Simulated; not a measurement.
# Nd2O6Li2, PBE: a self-consistent calculation at fixed positions

Program: an electronic-structure code (development build), plane waves with its own PAW datasets. The cell is a known structure type with other elements put in, at an estimated volume. It was generated, and needn't be a real material.

## Input

Lengths are in Å, energies in eV and positions fractional. Keys for the starting density, mixing and convergence are left out.

```yaml
crystal:
  lattice:
    - [5.56487402, 0.0, 0.0]
    - [-2.78243751, 4.81933136, 0.0]
    - [-2.78243751, 1.60644079, 4.99495929]
  atoms:
    - { symbol: Nd, position: [0.0, 0.0, 0.0] }
    - { symbol: Nd, position: [0.5, 0.5, 0.5] }
    - { symbol: O, position: [0.1036, 0.306, 0.1581] }
    - { symbol: O, position: [0.694, 0.6395, 0.1581] }
    - { symbol: O, position: [0.3605, 0.8964, 0.1581] }
    - { symbol: O, position: [0.194, 0.3964, 0.6581] }
    - { symbol: O, position: [0.8605, 0.806, 0.6581] }
    - { symbol: O, position: [0.6036, 0.1395, 0.6581] }
    - { symbol: Li, position: [0.225, 0.775, 0.675] }
    - { symbol: Li, position: [0.725, 0.275, 0.175] }
kpoints:
  mp_grid: { grid: [4, 4, 4], shift: [0.0, 0.0, 0.5] }
magnetization:
  spin_polarized: true
scf:
  occupations: { method: fermi_dirac }
hamiltonian:
  pseudopotentials: { kind: paw }
  xc: pbe
basis:
  ecutwfc: 420
```

## Result

- Free energy: -18482.2305 eV per cell, -1848.2230 eV per atom (its zero depends on the PAW datasets)
- Energy extrapolated to zero smearing: -18482.1881 eV per cell
- Valence electrons: 70
- k-points at the start of the run: 10
- Spin: collinear
- Total spin moment of the cell: about 2.0 μB

Electrons near each atom are the smooth valence density's integral over a sphere (radii in Å: Nd 1.40, O 0.95, Li 1.40). The spheres may overlap, only waves up to 11 Å⁻¹ are summed, and the values aren't ionic charges. The spin moments are the program's own, from other spheres that don't overlap.

| Atom | Electrons | Spin moment, μB |
|---|---|---|
| Nd 1 | 12.08 | 1.60 |
| Nd 2 | 12.08 | 1.60 |
| O 3 | 5.61 | -0.23 |
| O 4 | 5.61 | -0.23 |
| O 5 | 5.61 | -0.23 |
| O 6 | 5.61 | -0.23 |
| O 7 | 5.61 | -0.23 |
| O 8 | 5.61 | -0.23 |
| Li 9 | 2.88 | 0.00 |
| Li 10 | 2.88 | 0.00 |

Long-wave Fourier components of the smooth valence density, as its integral over the cell times exp(-iG·r), in electrons:

| h k l | d, Å | Re | Im |
|---|---|---|---|
| 1 -1 0 | 4.053 | 16.3 | 2.84 |
| 1 0 -1 | 4.053 | 16.3 | -2.84 |
| 0 1 1 | 4.053 | 16.3 | 2.84 |
| 0 1 -1 | 2.958 | 11.6 | -1.31 |
| 1 0 1 | 2.958 | 11.6 | 1.31 |
| 1 -1 -2 | 2.958 | 11.6 | -1.31 |
| 2 -1 -1 | 2.782 | 3.37 | 0.00 |
| 1 1 0 | 2.782 | 3.37 | 0.00 |
| 1 -2 -1 | 2.782 | 3.37 | 0.00 |
| 0 0 2 | 2.498 | -1.49 | -24.2 |
| 1 1 1 | 2.431 | -15.3 | -9.97 |
| 2 -1 0 | 2.431 | 15.3 | 9.97 |
| 2 -1 -2 | 2.431 | -15.3 | 9.97 |
| 1 1 -1 | 2.431 | 15.3 | -9.97 |

This state isn't known to be the ground state. An open f shell has many self-consistent states, and a run often ends in a higher one.
